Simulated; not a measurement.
# S2Eu, PBE: a self-consistent calculation at fixed positions

Program: an electronic-structure code (development build), plane waves with its own PAW datasets. The system is an isolated atom, molecule or cluster in a periodic box.

## Input

Lengths are in Å, energies in eV and positions fractional. Keys for the starting density, mixing and convergence are left out.

```yaml
crystal:
  lattice:
    - [11.457598, 0.0, 0.0]
    - [0.0, 9.572692, 0.0]
    - [0.0, 0.0, 10.924383]
  atoms:
    - { symbol: S, position: [0.363275647, 0.434806229, 0.618993011] }
    - { symbol: Eu, position: [0.464662237, 0.462129984, 0.381006989], spin: 7 }
    - { symbol: S, position: [0.636724353, 0.565193771, 0.549421375] }
kpoints:
  mp_grid: { grid: [1, 1, 1], shift: [0.0, 0.0, 0.0] }
magnetization:
  spin_polarized: true
scf:
  occupations: { method: fermi_dirac, width: 0.0213 }
hamiltonian:
  pseudopotentials: { kind: paw }
  xc: pbe
basis:
  ecutwfc: 420
```

## Result

- Free energy: -10568.8444 eV per cell, -3522.9481 eV per atom (its zero depends on the PAW datasets)
- Energy extrapolated to zero smearing: -10568.8443 eV per cell
- Valence electrons: 29
- k-points at the start of the run: 1
- Spin: collinear
- Total spin moment of the cell: about 5.0 μB

Electrons near each atom are the smooth valence density's integral over a sphere (radii in Å: S 1.32, Eu 1.40). The spheres may overlap, only waves up to 11 Å⁻¹ are summed, and the values aren't ionic charges. The spin moments are the program's own, from other spheres that don't overlap.

| Atom | Electrons | Spin moment, μB |
|---|---|---|
| S 1 | 4.96 | -0.77 |
| Eu 2 | 14.76 | 6.80 |
| S 3 | 4.95 | -0.79 |

Long-wave Fourier components of the smooth valence density, as its integral over the cell times exp(-iG·r), in electrons:

| h k l | d, Å | Re | Im |
|---|---|---|---|
| 1 0 0 | 11.458 | -23.0 | -3.38 |
| 0 0 1 | 10.924 | -21.5 | -4.49 |
| 0 1 0 | 9.573 | -25.6 | -3.58 |
| 1 0 1 | 7.907 | 16.3 | 7.62 |
| 1 0 -1 | 7.907 | 17.4 | -4.64 |
| 1 1 0 | 7.346 | 16.4 | 6.45 |
| 1 -1 0 | 7.346 | 24.6 | -0.23 |
| 0 1 1 | 7.200 | 17.5 | 6.77 |
| 0 1 -1 | 7.200 | 20.4 | -2.64 |
| 1 1 1 | 6.096 | -9.53 | -10.5 |
| 1 1 -1 | 6.096 | -14.2 | 3.48 |
| 1 -1 1 | 6.096 | -19.2 | -4.43 |
| 1 -1 -1 | 6.096 | -17.2 | 5.68 |
| 2 0 0 | 5.729 | 11.0 | 5.89 |

This state isn't known to be the ground state.
